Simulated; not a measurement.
# Ta2O5, a composed functional: a self-consistent calculation at fixed positions

Program: an electronic-structure code (development build), plane waves with its own PAW datasets. The cell is strained, with displaced atoms. It was generated, and needn't be a real material.

## Input

Lengths are in Å, energies in eV and positions fractional. Keys for the starting density, mixing and convergence are left out.

```yaml
crystal:
  lattice:
    - [2.65558638, 2.38470339, 0.02639929]
    - [2.64537974, -2.37335404, 0.00146969]
    - [1.82507174, -0.0255289, -5.64223173]
  atoms:
    - { symbol: Ta, position: [0.21899962, 0.23131665, 0.73011722] }
    - { symbol: Ta, position: [0.77624561, 0.76756878, 0.27552924] }
    - { symbol: O, position: [0.36080431, 0.02263243, 0.07107777] }
    - { symbol: O, position: [0.98418241, 0.65492696, 0.93032514] }
    - { symbol: O, position: [0.75216682, 0.40590249, 0.68182174] }
    - { symbol: O, position: [0.59139765, 0.21539769, 0.32573478] }
    - { symbol: O, position: [0.19721808, 0.80497808, 0.49463763] }
kpoints:
  mp_grid: { grid: [4, 4, 2], shift: [0, 0, 0] }
magnetization:
  spin_polarized: false
scf:
  occupations: { method: fermi_dirac }
hamiltonian:
  pseudopotentials: { kind: paw }
  xc:
    exchange: hjs_pbesol
    correlation: pbesol
    exx: { coeff: 0.256, omega: 0.205 }
basis:
  ecutwfc: 420
```

## Result

The hybrid ran on the mesh above. Its free energy and density were then corrected to a 5×5×3 mesh, by adding the change that a PBEsol run showed between the two meshes.

- Free energy: -22495.7278 eV per cell, -3213.6754 eV per atom (its zero depends on the PAW datasets)
- Valence electrons: 56
- k-points at the start of the run: 20
- Spin: not polarised

Electrons near each atom are the smooth valence density's integral over a sphere (radii in Å: Ta 1.40, O 0.95). The spheres may overlap, only waves up to 11 Å⁻¹ are summed, and the values aren't ionic charges.

| Atom | Electrons |
|---|---|
| Ta 1 | 11.64 |
| Ta 2 | 11.76 |
| O 3 | 5.73 |
| O 4 | 5.74 |
| O 5 | 5.97 |
| O 6 | 6.00 |
| O 7 | 5.80 |

Long-wave Fourier components of the smooth valence density, as its integral over the cell times exp(-iG·r), in electrons:

| h k l | d, Å | Re | Im |
|---|---|---|---|
| 0 0 1 | 5.652 | -3.10 | -0.07 |
| 1 0 0 | 3.476 | 1.90 | -0.31 |
| 0 1 0 | 3.451 | 2.38 | 0.50 |
| 0 1 1 | 3.274 | 11.2 | -6.23 |
| 1 0 1 | 3.268 | 10.9 | 5.28 |
| 0 0 2 | 2.826 | -6.83 | 0.90 |
| 1 0 -1 | 2.727 | -6.30 | -8.00 |
| 0 1 -1 | 2.699 | -6.91 | 8.22 |
| 1 1 1 | 2.621 | -2.36 | 0.91 |
| 1 1 0 | 2.526 | -7.65 | 0.58 |
| 0 1 2 | 2.460 | -1.73 | 7.86 |
| 1 0 2 | 2.446 | -1.68 | -6.84 |
| 1 -1 0 | 2.379 | -2.15 | -14.5 |
| 1 1 2 | 2.252 | -3.25 | 0.19 |

This state isn't known to be the ground state.
